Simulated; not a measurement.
# Rh4S8, PBE: a self-consistent calculation at fixed positions

Program: an electronic-structure code (development build), plane waves with its own PAW datasets. The cell is strained, with displaced atoms. It was generated, and needn't be a real material.

## Input

Lengths are in Å, energies in eV and positions fractional. Keys for the starting density, mixing and convergence are left out.

```yaml
crystal:
  lattice:
    - [5.588332, -0.01246, -0.026435]
    - [-0.01246, 5.325633, -0.058545]
    - [-0.026435, -0.058545, 5.125514]
  atoms:
    - { symbol: Rh, position: [0.003661, 0.988059, 0.021522] }
    - { symbol: Rh, position: [0.485444, 0.010387, 0.478877] }
    - { symbol: Rh, position: [0.497014, 0.469517, 0.988459] }
    - { symbol: Rh, position: [0.009488, 0.475163, 0.494339] }
    - { symbol: S, position: [0.383631, 0.371522, 0.401364] }
    - { symbol: S, position: [0.123623, 0.592592, 0.884616] }
    - { symbol: S, position: [0.896459, 0.172766, 0.617998] }
    - { symbol: S, position: [0.650443, 0.865976, 0.136583] }
    - { symbol: S, position: [0.621445, 0.617521, 0.619044] }
    - { symbol: S, position: [0.871557, 0.377689, 0.115224] }
    - { symbol: S, position: [0.114127, 0.923149, 0.401496] }
    - { symbol: S, position: [0.396377, 0.123185, 0.890339] }
kpoints:
  mp_grid: { grid: [3, 4, 4], shift: [0.5, 0.0, 0.5] }
magnetization:
  spin_polarized: false
scf:
  occupations: { method: fermi_dirac, width: 0.0288 }
  lower_state_search: "off"
hamiltonian:
  pseudopotentials: { kind: paw }
  xc: pbe
basis:
  ecutwfc: 420
```

## Result

- Free energy: -32823.4648 eV per cell, -2735.2887 eV per atom (its zero depends on the PAW datasets)
- Energy extrapolated to zero smearing: -32823.4546 eV per cell
- Valence electrons: 116
- k-points at the start of the run: 24
- Spin: not polarised

Electrons near each atom are the smooth valence density's integral over a sphere (radii in Å: Rh 1.40, S 1.32). The spheres may overlap, only waves up to 11 Å⁻¹ are summed, and the values aren't ionic charges.

| Atom | Electrons |
|---|---|
| Rh 1 | 17.21 |
| Rh 2 | 17.40 |
| Rh 3 | 17.45 |
| Rh 4 | 17.73 |
| S 5 | 6.18 |
| S 6 | 5.92 |
| S 7 | 6.61 |
| S 8 | 5.97 |
| S 9 | 5.84 |
| S 10 | 6.04 |
| S 11 | 6.15 |
| S 12 | 6.15 |

Long-wave Fourier components of the smooth valence density, as its integral over the cell times exp(-iG·r), in electrons:

| h k l | d, Å | Re | Im |
|---|---|---|---|
| 1 0 0 | 5.588 | 0.50 | -1.88 |
| 0 1 0 | 5.325 | -0.69 | -7.44 |
| 0 0 1 | 5.124 | -0.81 | -2.96 |
| 1 -1 0 | 3.864 | 1.24 | -2.35 |
| 1 1 0 | 3.846 | -1.03 | 0.14 |
| 1 0 -1 | 3.796 | -1.13 | 3.52 |
| 1 0 1 | 3.758 | 0.54 | 0.64 |
| 0 1 -1 | 3.734 | -1.09 | 7.29 |
| 0 1 1 | 3.651 | 0.40 | -3.19 |
| 1 1 -1 | 3.111 | 34.9 | 4.50 |
| 1 -1 1 | 3.099 | 34.3 | -3.48 |
| 1 -1 -1 | 3.071 | 34.6 | -3.16 |
| 1 1 1 | 3.042 | 34.7 | 6.93 |
| 2 0 0 | 2.794 | 41.0 | 0.54 |

This state isn't known to be the ground state.
